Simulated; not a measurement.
# Ti4Ge4Tb4, a composed functional: a self-consistent calculation at fixed positions

Program: an electronic-structure code (development build), plane waves with its own PAW datasets. The cell is strained, with displaced atoms. It was generated, and needn't be a real material.

## Input

Lengths are in Å, energies in eV and positions fractional. Keys for the starting density, mixing and convergence are left out.

```yaml
crystal:
  lattice:
    - [7.960646, -0.0034, -0.263839]
    - [-0.0017, 3.939159, -0.010411]
    - [-0.24937, -0.019679, 7.788142]
  atoms:
    - { symbol: Ti, position: [0.373567, 0.244872, 0.002612] }
    - { symbol: Ti, position: [0.870454, 0.232368, 0.006618] }
    - { symbol: Ti, position: [0.120814, 0.749453, 0.996039] }
    - { symbol: Ti, position: [0.617526, 0.740881, 0.000155] }
    - { symbol: Ge, position: [0.124962, 0.240524, 0.250052] }
    - { symbol: Ge, position: [0.629919, 0.252784, 0.250093] }
    - { symbol: Ge, position: [0.37514, 0.756425, 0.751136] }
    - { symbol: Ge, position: [0.880536, 0.75836, 0.747203] }
    - { symbol: Tb, position: [0.122979, 0.253988, 0.653282] }
    - { symbol: Tb, position: [0.623175, 0.268175, 0.655253] }
    - { symbol: Tb, position: [0.381502, 0.755985, 0.344501] }
    - { symbol: Tb, position: [0.87322, 0.757038, 0.344381] }
kpoints:
  mp_grid: { grid: [3, 5, 3], shift: [0.5, 0.5, 0.5] }
magnetization:
  spin_polarized: false
scf:
  occupations: { method: fermi_dirac }
  lower_state_search: "off"
hamiltonian:
  pseudopotentials: { kind: paw }
  xc: { exchange: rpbe, correlation: none }
basis:
  ecutwfc: 420
```

## Result

- Free energy: -66339.5193 eV per cell, -5528.2933 eV per atom (its zero depends on the PAW datasets)
- Energy extrapolated to zero smearing: -66338.7657 eV per cell
- Valence electrons: 180
- k-points at the start of the run: 23
- Spin: not polarised

Electrons near each atom are the smooth valence density's integral over a sphere (radii in Å: Ti 1.40, Ge 1.40, Tb 1.40). The spheres may overlap, only waves up to 11 Å⁻¹ are summed, and the values aren't ionic charges.

| Atom | Electrons |
|---|---|
| Ti 1 | 10.92 |
| Ti 2 | 10.91 |
| Ti 3 | 10.92 |
| Ti 4 | 10.95 |
| Ge 5 | 13.24 |
| Ge 6 | 13.29 |
| Ge 7 | 13.26 |
| Ge 8 | 13.25 |
| Tb 9 | 16.92 |
| Tb 10 | 16.91 |
| Tb 11 | 16.91 |
| Tb 12 | 16.94 |

Long-wave Fourier components of the smooth valence density, as its integral over the cell times exp(-iG·r), in electrons:

| h k l | d, Å | Re | Im |
|---|---|---|---|
| 1 0 0 | 7.948 | -0.32 | 0.61 |
| 0 0 1 | 7.776 | 4.92 | -0.54 |
| 1 0 -1 | 5.748 | -1.69 | -0.90 |
| 1 0 1 | 5.386 | 1.04 | -0.02 |
| 2 0 0 | 3.974 | 2.21 | -0.01 |
| 0 1 0 | 3.939 | 1.46 | 0.12 |
| 0 0 2 | 3.888 | -30.1 | -0.98 |
| 2 0 -1 | 3.636 | -1.62 | -1.23 |
| 1 0 -2 | 3.586 | -0.83 | 0.50 |
| 1 -1 0 | 3.531 | 2.15 | -0.58 |
| 1 1 0 | 3.528 | 2.52 | -1.55 |
| 0 1 -1 | 3.521 | 1.24 | 1.97 |
| 0 1 1 | 3.507 | 0.92 | -1.79 |
| 2 0 1 | 3.449 | 0.98 | 1.45 |

A later search on this cell and these settings reached a lower state, so the state above isn't the ground state.
